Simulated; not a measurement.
# Ni4Dy4Sn4, a composed functional: a self-consistent calculation at fixed positions

Program: an electronic-structure code (development build), plane waves with its own PAW datasets. The cell matches entry 1525178 of the Crystallography Open Database, at 1.024 times its volume per atom.

## Input

Lengths are in Å, energies in eV and positions fractional. Keys for the starting density, mixing and convergence are left out.

```yaml
crystal:
  lattice:
    - [7.177367, 0.0, 0.0]
    - [0.0, 4.491272, 0.0]
    - [0.0, 0.0, 7.720633]
  atoms:
    - { symbol: Ni, position: [0.199, 0.25, 0.09] }
    - { symbol: Ni, position: [0.301, 0.75, 0.59] }
    - { symbol: Ni, position: [0.699, 0.25, 0.41] }
    - { symbol: Ni, position: [0.801, 0.75, 0.91] }
    - { symbol: Dy, position: [0.0, 0.25, 0.7] }
    - { symbol: Dy, position: [0.5, 0.75, 0.2] }
    - { symbol: Dy, position: [0.5, 0.25, 0.8] }
    - { symbol: Dy, position: [0.0, 0.75, 0.3] }
    - { symbol: Sn, position: [0.301, 0.25, 0.41] }
    - { symbol: Sn, position: [0.199, 0.75, 0.91] }
    - { symbol: Sn, position: [0.801, 0.25, 0.09] }
    - { symbol: Sn, position: [0.699, 0.75, 0.59] }
kpoints:
  mp_grid: { grid: [3, 4, 3], shift: [0.5, 0.5, 0.0] }
magnetization:
  spin_polarized: false
scf:
  occupations: { method: fermi_dirac }
  lower_state_search: "off"
hamiltonian:
  pseudopotentials: { kind: paw }
  xc:
    exchange: { pbe: { weight: 1.0, kappa: 0.565, mu: 0.1093 } }
    correlation: { pbe: { weight: 1.0, beta: 0.0508 } }
basis:
  ecutwfc: 420
```

## Result

- Free energy: -88797.6445 eV per cell, -7399.8037 eV per atom (its zero depends on the PAW datasets)
- Energy extrapolated to zero smearing: -88796.0480 eV per cell
- Valence electrons: 208
- k-points at the start of the run: 8
- Spin: not polarised

Electrons near each atom are the smooth valence density's integral over a sphere (radii in Å: Ni 1.38, Dy 1.40, Sn 1.40). The spheres may overlap, only waves up to 11 Å⁻¹ are summed, and the values aren't ionic charges.

| Atom | Electrons |
|---|---|
| Ni 1 | 17.57 |
| Ni 2 | 17.57 |
| Ni 3 | 17.57 |
| Ni 4 | 17.57 |
| Dy 5 | 17.92 |
| Dy 6 | 17.92 |
| Dy 7 | 17.92 |
| Dy 8 | 17.92 |
| Sn 9 | 12.47 |
| Sn 10 | 12.47 |
| Sn 11 | 12.47 |
| Sn 12 | 12.47 |

Long-wave Fourier components of the smooth valence density, as its integral over the cell times exp(-iG·r), in electrons:

| h k l | d, Å | Re | Im |
|---|---|---|---|
| 1 0 1 | 5.257 | 8.86 | 0.00 |
| 1 0 -1 | 5.257 | 8.86 | 0.00 |
| 0 1 1 | 3.882 | 2.62 | 0.00 |
| 0 1 -1 | 3.882 | -2.62 | 0.00 |
| 0 0 2 | 3.860 | -5.32 | 0.00 |
| 2 0 0 | 3.589 | -20.7 | 0.00 |
| 1 1 1 | 3.415 | -17.2 | 0.00 |
| 1 1 -1 | 3.415 | -17.2 | 0.00 |
| 1 -1 1 | 3.415 | 17.2 | 0.00 |
| 1 -1 -1 | 3.415 | 17.2 | 0.00 |
| 1 0 2 | 3.400 | -18.5 | 0.00 |
| 1 0 -2 | 3.400 | 18.5 | 0.00 |
| 2 0 1 | 3.254 | -6.89 | 0.00 |
| 2 0 -1 | 3.254 | 6.89 | 0.00 |

This state isn't known to be the ground state.
